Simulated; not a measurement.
# Mg2B4, r2SCAN: a self-consistent calculation at fixed positions

Program: an electronic-structure code (development build), plane waves with its own PAW datasets. The cell is a slab in vacuum. It was generated, and needn't be a real material.

## Input

Lengths are in Å, energies in eV and positions fractional. Keys for the starting density, mixing and convergence are left out.

```yaml
crystal:
  lattice:
    - [3.065343, 0.0, 0.0]
    - [1.648203, 4.518209, 0.0]
    - [0.0, 0.0, 19.94885482]
  atoms:
    - { symbol: Mg, position: [0.842443, 0.800917, 0.4449157] }
    - { symbol: Mg, position: [0.563896, 0.449564, 0.55695794] }
    - { symbol: B, position: [0.530303, 0.380136, 0.42608962] }
    - { symbol: B, position: [0.300522, 0.99858, 0.53303182] }
    - { symbol: B, position: [0.136277, 0.231958, 0.46223101] }
    - { symbol: B, position: [0.852951, 0.862062, 0.57391038] }
kpoints:
  mp_grid: { grid: [6, 4, 1], shift: [0.5, 0.0, 0.0] }
magnetization:
  spin_polarized: false
scf:
  occupations: { method: fermi_dirac, width: 0.0338 }
  lower_state_search: "off"
hamiltonian:
  pseudopotentials: { kind: paw }
  xc: r2scan
efield:
  axis: 3
  dipole_correction: true
basis:
  ecutwfc: 500
```

## Result

- Free energy: -4475.2617 eV per cell, -745.8769 eV per atom (its zero depends on the PAW datasets)
- Energy extrapolated to zero smearing: -4475.2513 eV per cell
- Valence electrons: 32
- k-points at the start of the run: 12
- Spin: not polarised

Electrons near each atom are the smooth valence density's integral over a sphere (radii in Å: Mg 1.40, B 1.15). The spheres may overlap, only waves up to 11 Å⁻¹ are summed, and the values aren't ionic charges.

| Atom | Electrons |
|---|---|
| Mg 1 | 9.09 |
| Mg 2 | 9.03 |
| B 3 | 2.72 |
| B 4 | 3.01 |
| B 5 | 3.04 |
| B 6 | 2.70 |

Long-wave Fourier components of the smooth valence density, as its integral over the cell times exp(-iG·r), in electrons:

| h k l | d, Å | Re | Im |
|---|---|---|---|
| 0 0 1 | 19.949 | -29.6 | 0.02 |
| 0 0 2 | 9.974 | 23.0 | -0.02 |
| 0 0 3 | 6.650 | -13.9 | -0.03 |
| 0 0 4 | 4.987 | 4.45 | 0.12 |
| 0 1 0 | 4.518 | -3.06 | 3.37 |
| 0 1 1 | 4.407 | 4.32 | -4.95 |
| 0 1 -1 | 4.407 | 1.17 | -1.24 |
| 0 1 2 | 4.116 | -5.00 | 5.93 |
| 0 1 -2 | 4.116 | 1.26 | -1.28 |
| 0 0 5 | 3.990 | 3.81 | -0.24 |
| 0 1 3 | 3.737 | 5.18 | -6.31 |
| 0 1 -3 | 3.737 | -3.93 | 3.87 |
| 0 1 4 | 3.348 | -4.85 | 6.04 |
| 0 1 -4 | 3.348 | 6.35 | -6.10 |

This state isn't known to be the ground state.
